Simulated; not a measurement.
# TeNbS3Co3, r2SCAN +U: a self-consistent calculation at fixed positions

Program: an electronic-structure code (development build), plane waves with its own PAW datasets. The cell is a known structure type with other elements put in, at an estimated volume. It was generated, and needn't be a real material.

## Input

Lengths are in Å, energies in eV and positions fractional. Keys for the starting density, mixing and convergence are left out.

```yaml
crystal:
  lattice:
    - [3.54243527, 2.04522854, 3.33694405]
    - [-3.54243527, 2.04522854, 3.33694405]
    - [0.0, -4.09045608, 3.33694405]
  atoms:
    - { symbol: Te, position: [0.25, 0.25, 0.25] }
    - { symbol: Nb, position: [0.5705, 0.5705, 0.5705], spin: 1.0 }
    - { symbol: S, position: [0.97437, 0.46562, 0.97437] }
    - { symbol: S, position: [0.97437, 0.97437, 0.46562] }
    - { symbol: S, position: [0.46562, 0.97437, 0.97437] }
    - { symbol: Co, position: [0.76984, 0.19811, 0.76984], spin: -3.0 }
    - { symbol: Co, position: [0.76984, 0.76984, 0.19811], spin: 3.0 }
    - { symbol: Co, position: [0.19811, 0.76984, 0.76984], spin: -3.0 }
kpoints:
  mp_grid: { grid: [4, 4, 4], shift: [0.5, 0.5, 0.5] }
magnetization:
  spin_polarized: true
scf:
  occupations: { method: fermi_dirac }
hamiltonian:
  pseudopotentials: { kind: paw }
  xc: r2scan
  hubbard:
    projectors: all-electron-ortho-atomic
    sites: [{ species: Co, l: d, u_eff: 4.51 }]
basis:
  ecutwfc: 500
```

## Result

- Free energy: -29660.6977 eV per cell, -3707.5872 eV per atom (its zero depends on the PAW datasets)
- Energy extrapolated to zero smearing: -29660.6367 eV per cell
- Valence electrons: 98
- k-points at the start of the run: 32 (the crystal's symmetry wasn't imposed)
- Spin: collinear
- Total spin moment of the cell: about -1.9 μB

Electrons near each atom are the smooth valence density's integral over a sphere (radii in Å: Te 1.40, Nb 1.40, S 1.32, Co 1.39). The spheres may overlap, only waves up to 11 Å⁻¹ are summed, and the values aren't ionic charges. The spin moments are the program's own, from other spheres that don't overlap.

| Atom | Electrons | Spin moment, μB |
|---|---|---|
| Te 1 | 14.36 | 0.03 |
| Nb 2 | 11.48 | 1.56 |
| S 3 | 5.71 | 0.04 |
| S 4 | 5.71 | 0.04 |
| S 5 | 5.71 | 0.04 |
| Co 6 | 16.97 | -1.62 |
| Co 7 | 16.97 | -1.62 |
| Co 8 | 16.97 | -1.62 |

Long-wave Fourier components of the smooth valence density, as its integral over the cell times exp(-iG·r), in electrons:

| h k l | d, Å | Re | Im |
|---|---|---|---|
| 0 0 1 | 5.231 | 3.90 | 7.68 |
| 0 1 0 | 5.231 | 3.90 | 7.68 |
| 1 0 0 | 5.231 | 3.90 | 7.68 |
| 1 1 0 | 3.878 | 4.89 | 0.91 |
| 0 1 1 | 3.878 | 4.89 | 0.91 |
| 1 0 1 | 3.878 | 4.89 | 0.91 |
| 0 1 -1 | 3.542 | 4.31 | 0.00 |
| 1 0 -1 | 3.542 | 4.31 | 0.00 |
| 1 -1 0 | 3.542 | 4.31 | 0.00 |
| 1 1 1 | 3.337 | -12.7 | 52.5 |
| 1 1 -1 | 2.933 | -12.2 | -41.7 |
| 1 -1 1 | 2.933 | -12.2 | -41.7 |
| 1 -1 -1 | 2.933 | -12.2 | 41.7 |
| 0 0 2 | 2.616 | -31.0 | -3.72 |

This state isn't known to be the ground state.
